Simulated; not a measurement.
# Si2Mo10B4, a composed functional: a self-consistent calculation at fixed positions

Program: an electronic-structure code (development build), plane waves with its own PAW datasets. The cell is strained, with displaced atoms. It was generated, and needn't be a real material.

## Input

Lengths are in Å, energies in eV and positions fractional. Keys for the starting density, mixing and convergence are left out.

```yaml
crystal:
  lattice:
    - [-0.012496, 6.125374, 0.022432]
    - [6.100798, -0.012496, 0.012967]
    - [3.032256, 3.035861, -5.642922]
  atoms:
    - { symbol: Si, position: [0.235771, 0.207375, 0.542642] }
    - { symbol: Si, position: [0.751835, 0.735006, 0.478513] }
    - { symbol: Mo, position: [0.802245, 0.314556, 0.717675] }
    - { symbol: Mo, position: [0.269488, 0.47606, 0.737682] }
    - { symbol: Mo, position: [0.478713, 0.991037, 0.730744] }
    - { symbol: Mo, position: [0.976196, 0.781593, 0.702823] }
    - { symbol: Mo, position: [0.706617, 0.505346, 0.290066] }
    - { symbol: Mo, position: [0.166731, 0.709729, 0.307122] }
    - { symbol: Mo, position: [0.977592, 0.203696, 0.268916] }
    - { symbol: Mo, position: [0.47879, 0.987717, 0.323363] }
    - { symbol: Mo, position: [0.006756, 0.987986, 0.997791] }
    - { symbol: Mo, position: [0.465789, 0.486676, 0.038208] }
    - { symbol: B, position: [0.895066, 0.360066, 0.991559] }
    - { symbol: B, position: [0.358616, 0.114318, 0.005864] }
    - { symbol: B, position: [0.096194, 0.656018, 0.012804] }
    - { symbol: B, position: [0.604594, 0.884709, 0.99714] }
kpoints:
  mp_grid: { grid: [4, 4, 3], shift: [0.0, 0.0, 0.0] }
magnetization:
  spin_polarized: false
scf:
  occupations: { method: fermi_dirac, width: 0.1201 }
  lower_state_search: "off"
hamiltonian:
  pseudopotentials: { kind: paw }
  xc: { exchange: { rpw86: 0.89, rpbe: 0.11 }, correlation: lyp }
basis:
  ecutwfc: 420
```

## Result

- Free energy: -51836.4017 eV per cell, -3239.7751 eV per atom (its zero depends on the PAW datasets)
- Energy extrapolated to zero smearing: -51836.1569 eV per cell
- Valence electrons: 160
- k-points at the start of the run: 26
- Spin: not polarised

Electrons near each atom are the smooth valence density's integral over a sphere (radii in Å: Si 1.40, Mo 1.40, B 1.15). The spheres may overlap, only waves up to 11 Å⁻¹ are summed, and the values aren't ionic charges.

| Atom | Electrons |
|---|---|
| Si 1 | 4.00 |
| Si 2 | 4.21 |
| Mo 3 | 12.80 |
| Mo 4 | 12.91 |
| Mo 5 | 12.93 |
| Mo 6 | 12.83 |
| Mo 7 | 12.93 |
| Mo 8 | 12.96 |
| Mo 9 | 12.96 |
| Mo 10 | 12.78 |
| Mo 11 | 13.18 |
| Mo 12 | 12.71 |
| B 13 | 3.27 |
| B 14 | 3.07 |
| B 15 | 3.17 |
| B 16 | 2.96 |

Long-wave Fourier components of the smooth valence density, as its integral over the cell times exp(-iG·r), in electrons:

| h k l | d, Å | Re | Im |
|---|---|---|---|
| 0 0 1 | 5.660 | 5.46 | -0.82 |
| 1 0 0 | 5.404 | 5.95 | -2.37 |
| 0 1 0 | 5.380 | -0.55 | 1.17 |
| 1 0 1 | 5.371 | 3.15 | -2.49 |
| 0 1 1 | 5.361 | 1.07 | -3.11 |
| 1 -1 0 | 4.331 | -9.43 | -5.25 |
| 1 1 1 | 4.314 | -4.26 | -5.76 |
| 1 1 0 | 3.445 | 12.3 | -0.46 |
| 1 -1 -1 | 3.443 | 19.7 | 6.28 |
| 1 -1 1 | 3.436 | 17.4 | 2.52 |
| 1 1 2 | 3.417 | 15.7 | -0.49 |
| 1 0 -1 | 3.223 | -1.07 | -3.42 |
| 0 1 -1 | 3.215 | -2.29 | -3.94 |
| 0 1 2 | 3.203 | 1.09 | 7.68 |

This state isn't known to be the ground state.
